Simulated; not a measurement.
# Mn, a composed functional: a self-consistent calculation at fixed positions

Program: an electronic-structure code (development build), plane waves with its own PAW datasets. The cell is a known structure type with other elements put in, at an estimated volume. It was generated, and needn't be a real material.

## Input

Lengths are in Å, energies in eV and positions fractional. Keys for the starting density, mixing and convergence are left out.

```yaml
crystal:
  lattice:
    - [0.0, 1.778834, 1.778834]
    - [1.778834, 0.0, 1.778834]
    - [1.778834, 1.778834, 0.0]
  atoms:
    - { symbol: Mn, position: [0.0, 0.0, 0.0] }
kpoints:
  mp_grid: { grid: [9, 9, 9], shift: [0.0, 0.0, 0.0] }
magnetization:
  spin_polarized: false
scf:
  occupations: { method: fermi_dirac }
  lower_state_search: "off"
hamiltonian:
  pseudopotentials: { kind: paw }
  xc:
    exchange: { pbe: { weight: 1.0, kappa: 0.532, mu: 0.2034 } }
    correlation: lyp
basis:
  ecutwfc: 420
```

## Result

- Free energy: -3889.9223 eV per cell, -3889.9223 eV per atom (its zero depends on the PAW datasets)
- Energy extrapolated to zero smearing: -3889.8928 eV per cell
- Valence electrons: 15
- k-points at the start of the run: 35
- Spin: not polarised

Electrons near each atom are the smooth valence density's integral over a sphere (radii in Å: Mn 1.40). The spheres may overlap, only waves up to 11 Å⁻¹ are summed, and the values aren't ionic charges.

| Atom | Electrons |
|---|---|
| Mn 1 | 15.09 |

Long-wave Fourier components of the smooth valence density, as its integral over the cell times exp(-iG·r), in electrons:

| h k l | d, Å | Re | Im |
|---|---|---|---|
| 0 1 0 | 2.054 | 7.65 | 0.00 |
| 1 0 0 | 2.054 | 7.65 | 0.00 |
| 0 0 1 | 2.054 | 7.65 | 0.00 |
| 1 1 1 | 2.054 | 7.65 | 0.00 |
| 1 1 0 | 1.779 | 6.50 | 0.00 |
| 0 1 1 | 1.779 | 6.50 | 0.00 |
| 1 0 1 | 1.779 | 6.50 | 0.00 |
| 1 2 1 | 1.258 | 3.76 | 0.00 |
| 1 -1 0 | 1.258 | 3.76 | 0.00 |
| 2 1 1 | 1.258 | 3.76 | 0.00 |
| 0 1 -1 | 1.258 | 3.76 | 0.00 |
| 1 0 -1 | 1.258 | 3.76 | 0.00 |
| 1 1 2 | 1.258 | 3.76 | 0.00 |
| 0 2 1 | 1.073 | 2.51 | 0.00 |

This state isn't known to be the ground state.
